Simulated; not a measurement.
# LiIrF5Cl, LDA: a self-consistent calculation at fixed positions

Program: an electronic-structure code (development build), plane waves with its own PAW datasets. The cell is a crystal's, with a point defect. It was generated, and needn't be a real material.

## Input

Lengths are in Å, energies in eV and positions fractional. Keys for the starting density, mixing and convergence are left out.

```yaml
crystal:
  lattice:
    - [2.645265, 4.699911, 0.023011]
    - [-2.720082, 4.743106, 0.021768]
    - [-2.694028, 1.61863, 4.829686]
  atoms:
    - { symbol: Li, position: [0.517868, 0.00276, 0.510705] }
    - { symbol: Ir, position: [0.014432, 0.969907, 0.024208] }
    - { symbol: F, position: [0.225525, 0.160499, 0.727788] }
    - { symbol: F, position: [0.655263, 0.431976, 0.800936] }
    - { symbol: Cl, position: [0.887103, 0.839914, 0.738653] }
    - { symbol: F, position: [0.79752, 0.826114, 0.23958] }
    - { symbol: F, position: [0.363541, 0.506825, 0.259075] }
    - { symbol: F, position: [0.097414, 0.188214, 0.22363] }
kpoints:
  mp_grid: { grid: [4, 5, 4], shift: [0.5, 0.5, 0.0] }
magnetization:
  spin_polarized: false
scf:
  occupations: { method: fermi_dirac, width: 0.0399 }
  lower_state_search: "off"
hamiltonian:
  pseudopotentials: { kind: paw }
  xc: lda
basis:
  ecutwfc: 420
```

## Result

- Free energy: -16874.5758 eV per cell, -2109.3220 eV per atom (its zero depends on the PAW datasets)
- Energy extrapolated to zero smearing: -16874.5395 eV per cell
- Valence electrons: 62
- k-points at the start of the run: 40
- Spin: not polarised

Electrons near each atom are the smooth valence density's integral over a sphere (radii in Å: Li 1.40, Ir 1.40, F 0.96, Cl 1.28). The spheres may overlap, only waves up to 11 Å⁻¹ are summed, and the values aren't ionic charges.

| Atom | Electrons |
|---|---|
| Li 1 | 3.39 |
| Ir 2 | 16.08 |
| F 3 | 6.56 |
| F 4 | 6.62 |
| Cl 5 | 6.19 |
| F 6 | 6.66 |
| F 7 | 6.65 |
| F 8 | 6.54 |

Long-wave Fourier components of the smooth valence density, as its integral over the cell times exp(-iG·r), in electrons:

| h k l | d, Å | Re | Im |
|---|---|---|---|
| 0 0 1 | 4.823 | 12.6 | -3.14 |
| 1 1 0 | 4.475 | 8.79 | 1.94 |
| 0 1 1 | 4.473 | 12.5 | 1.41 |
| 1 0 0 | 4.419 | 14.5 | -1.03 |
| 1 1 1 | 3.971 | 20.5 | -1.56 |
| 0 1 0 | 3.932 | 12.9 | -1.65 |
| 1 0 -1 | 3.892 | 17.4 | 4.47 |
| 0 1 2 | 2.872 | 10.7 | -3.65 |
| 1 0 1 | 2.858 | 7.44 | -2.46 |
| 1 1 -1 | 2.858 | 6.79 | -0.36 |
| 1 2 1 | 2.734 | -0.48 | 1.82 |
| 2 1 0 | 2.696 | -3.63 | -0.95 |
| 1 -1 -1 | 2.682 | -4.46 | 2.02 |
| 1 1 2 | 2.478 | 7.24 | 3.77 |

This state isn't known to be the ground state.
